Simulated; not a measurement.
# ReNiI6Sr2, PBE: a self-consistent calculation at fixed positions

Program: an electronic-structure code (development build), plane waves with its own PAW datasets. The cell is a known structure type with other elements put in, then strained and with its atoms displaced. It was generated, and needn't be a real material.

## Input

Lengths are in Å, energies in eV and positions fractional. Keys for the starting density, mixing and convergence are left out.

```yaml
crystal:
  lattice:
    - [-0.002619, 7.573899, -0.00219]
    - [7.586884, -0.002619, -0.000148]
    - [3.792238, 3.787204, -5.408769]
  atoms:
    - { symbol: Re, position: [0.53345, 0.580322, 0.97018] }
    - { symbol: Ni, position: [0.016657, 0.066613, 0.986525] }
    - { symbol: I, position: [0.24553, 0.33011, 0.938019] }
    - { symbol: I, position: [0.319222, 0.802211, 0.954635] }
    - { symbol: I, position: [0.8304, 0.722753, 0.009652] }
    - { symbol: I, position: [0.77505, 0.219445, 0.966145] }
    - { symbol: I, position: [0.282733, 0.296395, 0.483465] }
    - { symbol: I, position: [0.713159, 0.68364, 0.558612] }
    - { symbol: Sr, position: [0.769792, 0.2609, 0.474823] }
    - { symbol: Sr, position: [0.265269, 0.725912, 0.469118] }
kpoints:
  mp_grid: { grid: [3, 3, 4], shift: [0.5, 0.5, 0.5] }
magnetization:
  spin_polarized: false
scf:
  occupations: { method: fermi_dirac }
  lower_state_search: "off"
hamiltonian:
  pseudopotentials: { kind: paw }
  xc: pbe
basis:
  ecutwfc: 420
```

## Result

- Free energy: -68874.4255 eV per cell, -6887.4426 eV per atom (its zero depends on the PAW datasets)
- Energy extrapolated to zero smearing: -68874.3256 eV per cell
- Valence electrons: 155
- k-points at the start of the run: 18
- Spin: not polarised

Electrons near each atom are the smooth valence density's integral over a sphere (radii in Å: Re 1.40, Ni 1.38, I 1.40, Sr 1.40). The spheres may overlap, only waves up to 11 Å⁻¹ are summed, and the values aren't ionic charges.

| Atom | Electrons |
|---|---|
| Re 1 | 14.04 |
| Ni 2 | 17.92 |
| I 3 | 15.22 |
| I 4 | 15.36 |
| I 5 | 15.15 |
| I 6 | 15.30 |
| I 7 | 15.19 |
| I 8 | 15.34 |
| Sr 9 | 7.93 |
| Sr 10 | 7.94 |

Long-wave Fourier components of the smooth valence density, as its integral over the cell times exp(-iG·r), in electrons:

| h k l | d, Å | Re | Im |
|---|---|---|---|
| 0 1 1 | 6.211 | 12.2 | -0.11 |
| 0 1 0 | 6.211 | -10.1 | -0.18 |
| 1 0 1 | 6.206 | 13.8 | -0.90 |
| 1 0 0 | 6.202 | 1.45 | 0.23 |
| 0 0 1 | 5.408 | 41.6 | 16.3 |
| 1 -1 0 | 5.362 | 36.9 | 14.2 |
| 1 1 1 | 5.358 | 37.0 | -12.6 |
| 1 -1 1 | 3.808 | 4.58 | 15.9 |
| 1 1 2 | 3.807 | 11.3 | 3.79 |
| 1 -1 -1 | 3.807 | 12.1 | 4.72 |
| 1 1 0 | 3.805 | 10.5 | -14.9 |
| 0 2 1 | 3.793 | 7.52 | -13.9 |
| 2 0 1 | 3.787 | 21.2 | 6.01 |
| 0 1 2 | 3.256 | 11.9 | -1.40 |

This state isn't known to be the ground state.
